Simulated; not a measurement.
# As6Sr2, PBE: a self-consistent calculation at fixed positions

Program: an electronic-structure code (development build), plane waves with its own PAW datasets. The cell is a known structure type with other elements put in, at an estimated volume. It was generated, and needn't be a real material.

## Input

Lengths are in Å, energies in eV and positions fractional. Keys for the starting density, mixing and convergence are left out.

```yaml
crystal:
  lattice:
    - [4.845931, 3.839237, 0.0]
    - [4.845931, -3.839237, 0.0]
    - [2.385648, 0.0, -5.499728]
  atoms:
    - { symbol: As, position: [0.0105, 0.0105, 0.6906] }
    - { symbol: As, position: [0.9895, 0.9895, 0.3094] }
    - { symbol: Sr, position: [0.3382, 0.3382, 0.8523] }
    - { symbol: Sr, position: [0.6618, 0.6618, 0.1477] }
    - { symbol: As, position: [0.3964, 0.8844, 0.6795] }
    - { symbol: As, position: [0.1156, 0.6036, 0.3205] }
    - { symbol: As, position: [0.6036, 0.1156, 0.3205] }
    - { symbol: As, position: [0.8844, 0.3964, 0.6795] }
kpoints:
  mp_grid: { grid: [3, 3, 4], shift: [0.0, 0.0, 0.5] }
magnetization:
  spin_polarized: false
scf:
  occupations: { method: fermi_dirac }
  lower_state_search: "off"
hamiltonian:
  pseudopotentials: { kind: paw }
  xc: pbe
basis:
  ecutwfc: 420
```

## Result

- Free energy: -36229.3044 eV per cell, -4528.6630 eV per atom (its zero depends on the PAW datasets)
- Energy extrapolated to zero smearing: -36229.2837 eV per cell
- Valence electrons: 110
- k-points at the start of the run: 12
- Spin: not polarised

Electrons near each atom are the smooth valence density's integral over a sphere (radii in Å: As 1.40, Sr 1.40). The spheres may overlap, only waves up to 11 Å⁻¹ are summed, and the values aren't ionic charges.

| Atom | Electrons |
|---|---|
| As 1 | 14.32 |
| As 2 | 14.32 |
| Sr 3 | 8.01 |
| Sr 4 | 8.01 |
| As 5 | 14.24 |
| As 6 | 14.24 |
| As 7 | 14.24 |
| As 8 | 14.24 |

Long-wave Fourier components of the smooth valence density, as its integral over the cell times exp(-iG·r), in electrons:

| h k l | d, Å | Re | Im |
|---|---|---|---|
| 1 0 0 | 5.811 | 17.0 | 0.00 |
| 0 1 0 | 5.811 | 17.0 | 0.00 |
| 0 0 1 | 5.500 | -23.0 | 0.00 |
| 1 0 1 | 4.643 | -3.23 | 0.00 |
| 0 1 1 | 4.643 | -3.23 | 0.00 |
| 1 1 0 | 4.446 | 8.98 | 0.00 |
| 1 1 1 | 4.423 | 28.7 | 0.00 |
| 1 -1 0 | 3.839 | -11.4 | 0.00 |
| 1 0 -1 | 3.559 | -18.6 | 0.00 |
| 0 1 -1 | 3.559 | -18.6 | 0.00 |
| 1 -1 1 | 3.148 | 16.1 | 0.00 |
| 1 -1 -1 | 3.148 | 16.1 | 0.00 |
| 1 2 1 | 2.948 | 1.10 | 0.00 |
| 2 1 1 | 2.948 | 1.10 | 0.00 |

This state isn't known to be the ground state.
